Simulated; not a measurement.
# Ba2NiO6W, r2SCAN with spin-orbit coupling: a self-consistent calculation at fixed positions

Program: an electronic-structure code (development build), plane waves with its own PAW datasets. The cell is a known structure type with other elements put in, at an estimated volume. It was generated, and needn't be a real material.

## Input

Lengths are in Å, energies in eV and positions fractional. Keys for the starting density, mixing and convergence are left out.

```yaml
crystal:
  lattice:
    - [0.0, 4.090631, 4.090631]
    - [4.090631, 0.0, 4.090631]
    - [4.090631, 4.090631, 0.0]
  atoms:
    - { symbol: Ba, position: [0.25, 0.25, 0.25] }
    - { symbol: Ba, position: [0.75, 0.75, 0.75] }
    - { symbol: Ni, position: [0.0, 0.0, 0.0] }
    - { symbol: O, position: [0.7375, 0.2625, 0.2625] }
    - { symbol: O, position: [0.2625, 0.7375, 0.2625] }
    - { symbol: O, position: [0.2625, 0.7375, 0.7375] }
    - { symbol: O, position: [0.7375, 0.2625, 0.7375] }
    - { symbol: O, position: [0.2625, 0.2625, 0.7375] }
    - { symbol: O, position: [0.7375, 0.7375, 0.2625] }
    - { symbol: W, position: [0.5, 0.5, 0.5] }
kpoints:
  mp_grid: { grid: [4, 4, 4], shift: [0.0, 0.0, 0.0] }
magnetization:
  noncollinear: true
  spin_orbit: true
scf:
  occupations: { method: fermi_dirac, width: 0.0292 }
hamiltonian:
  pseudopotentials: { kind: paw_fr }
  xc: r2scan
basis:
  ecutwfc: 500
```

## Result

- Free energy: -31539.0829 eV per cell, -3153.9083 eV per atom (its zero depends on the PAW datasets)
- Energy extrapolated to zero smearing: -31539.0669 eV per cell
- Valence electrons: 88
- k-points at the start of the run: 8
- Spin: spinor wavefunctions, with every site's spin moment under 0.01 μB

Electrons near each atom are the smooth valence density's integral over a sphere (radii in Å: Ba 1.40, Ni 1.38, O 0.95, W 1.40). The spheres may overlap, only waves up to 11 Å⁻¹ are summed, and the values aren't ionic charges.

| Atom | Electrons |
|---|---|
| Ba 1 | 7.36 |
| Ba 2 | 7.36 |
| Ni 3 | 17.34 |
| O 4 | 5.73 |
| O 5 | 5.73 |
| O 6 | 5.73 |
| O 7 | 5.73 |
| O 8 | 5.73 |
| O 9 | 5.73 |
| W 10 | 13.28 |

Long-wave Fourier components of the smooth valence density, as its integral over the cell times exp(-iG·r), in electrons:

| h k l | d, Å | Re | Im |
|---|---|---|---|
| 0 0 1 | 4.723 | 2.97 | 0.00 |
| 0 1 0 | 4.723 | 2.97 | 0.00 |
| 1 0 0 | 4.723 | 2.97 | 0.00 |
| 1 1 1 | 4.723 | 2.97 | 0.00 |
| 0 1 1 | 4.091 | 24.3 | 0.00 |
| 1 0 1 | 4.091 | 24.3 | 0.00 |
| 1 1 0 | 4.091 | 24.3 | 0.00 |
| 0 1 -1 | 2.893 | 17.8 | 0.00 |
| 1 0 -1 | 2.893 | 17.8 | 0.00 |
| 1 1 2 | 2.893 | 17.8 | 0.00 |
| 1 2 1 | 2.893 | 17.8 | 0.00 |
| 1 -1 0 | 2.893 | 17.8 | 0.00 |
| 2 1 1 | 2.893 | 17.8 | 0.00 |
| 0 1 2 | 2.467 | 7.24 | 0.00 |

A later search on this cell and these settings reached a state 166 meV per atom lower, so the state above isn't the ground state.
